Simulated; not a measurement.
# Ag2Sc2O4, r2SCAN: a self-consistent calculation at fixed positions

Program: an electronic-structure code (development build), plane waves with its own PAW datasets. The cell matches entry 1509495 of the Crystallography Open Database, at 1.014 times its volume per atom.

## Input

Lengths are in Å, energies in eV and positions fractional. Keys for the starting density, mixing and convergence are left out.

```yaml
crystal:
  lattice:
    - [1.622975, 2.811073, 0.0]
    - [-1.622975, 2.811073, 0.0]
    - [0.0, 0.0, 12.435907]
  atoms:
    - { symbol: Ag, position: [0.3333, 0.3334, 0.25] }
    - { symbol: Ag, position: [0.6666, 0.6667, 0.75] }
    - { symbol: Sc, position: [0.0, 0.0, 0.0] }
    - { symbol: Sc, position: [0.0, 0.0, 0.5] }
    - { symbol: O, position: [0.3333, 0.3334, 0.0818] }
    - { symbol: O, position: [0.6666, 0.6667, 0.5818] }
    - { symbol: O, position: [0.3333, 0.3334, 0.4182] }
    - { symbol: O, position: [0.6667, 0.6667, 0.9182] }
kpoints:
  mp_grid: { grid: [6, 6, 2], shift: [0.0, 0.0, 0.5] }
magnetization:
  spin_polarized: false
scf:
  occupations: { method: fermi_dirac }
  lower_state_search: "off"
hamiltonian:
  pseudopotentials: { kind: paw }
  xc: r2scan
basis:
  ecutwfc: 500
```

## Result

- Free energy: -21772.9876 eV per cell, -2721.6234 eV per atom (its zero depends on the PAW datasets)
- Energy extrapolated to zero smearing: -21772.9876 eV per cell
- Valence electrons: 84
- k-points at the start of the run: 36
- Spin: not polarised

Electrons near each atom are the smooth valence density's integral over a sphere (radii in Å: Ag 1.40, Sc 1.40, O 0.95). The spheres may overlap, only waves up to 11 Å⁻¹ are summed, and the values aren't ionic charges.

| Atom | Electrons |
|---|---|
| Ag 1 | 18.07 |
| Ag 2 | 18.07 |
| Sc 3 | 9.92 |
| Sc 4 | 9.92 |
| O 5 | 5.75 |
| O 6 | 5.75 |
| O 7 | 5.75 |
| O 8 | 5.75 |

Long-wave Fourier components of the smooth valence density, as the integral over the cell of the density times exp(-iG·r), in electrons:

| h k l | d, Å | Re | Im |
|---|---|---|---|
| 0 0 2 | 6.218 | -3.77 | 0.00 |
| 0 0 4 | 3.109 | 30.4 | 0.00 |
| 0 1 0 | 2.811 | -8.90 | 0.01 |
| 1 0 0 | 2.811 | -8.90 | -0.01 |
| 1 1 0 | 2.811 | -8.89 | 0.00 |
| 0 1 1 | 2.742 | -27.6 | 0.01 |
| 0 1 -1 | 2.742 | 27.6 | -0.01 |
| 1 0 1 | 2.742 | -27.6 | -0.01 |
| 1 0 -1 | 2.742 | 27.6 | 0.01 |
| 1 1 1 | 2.742 | 27.6 | 0.00 |
| 1 1 -1 | 2.742 | -27.6 | 0.00 |
| 0 1 2 | 2.562 | 17.8 | 0.00 |
| 0 1 -2 | 2.562 | 17.8 | 0.00 |
| 1 0 2 | 2.562 | 17.8 | 0.00 |

This state isn't known to be the ground state.
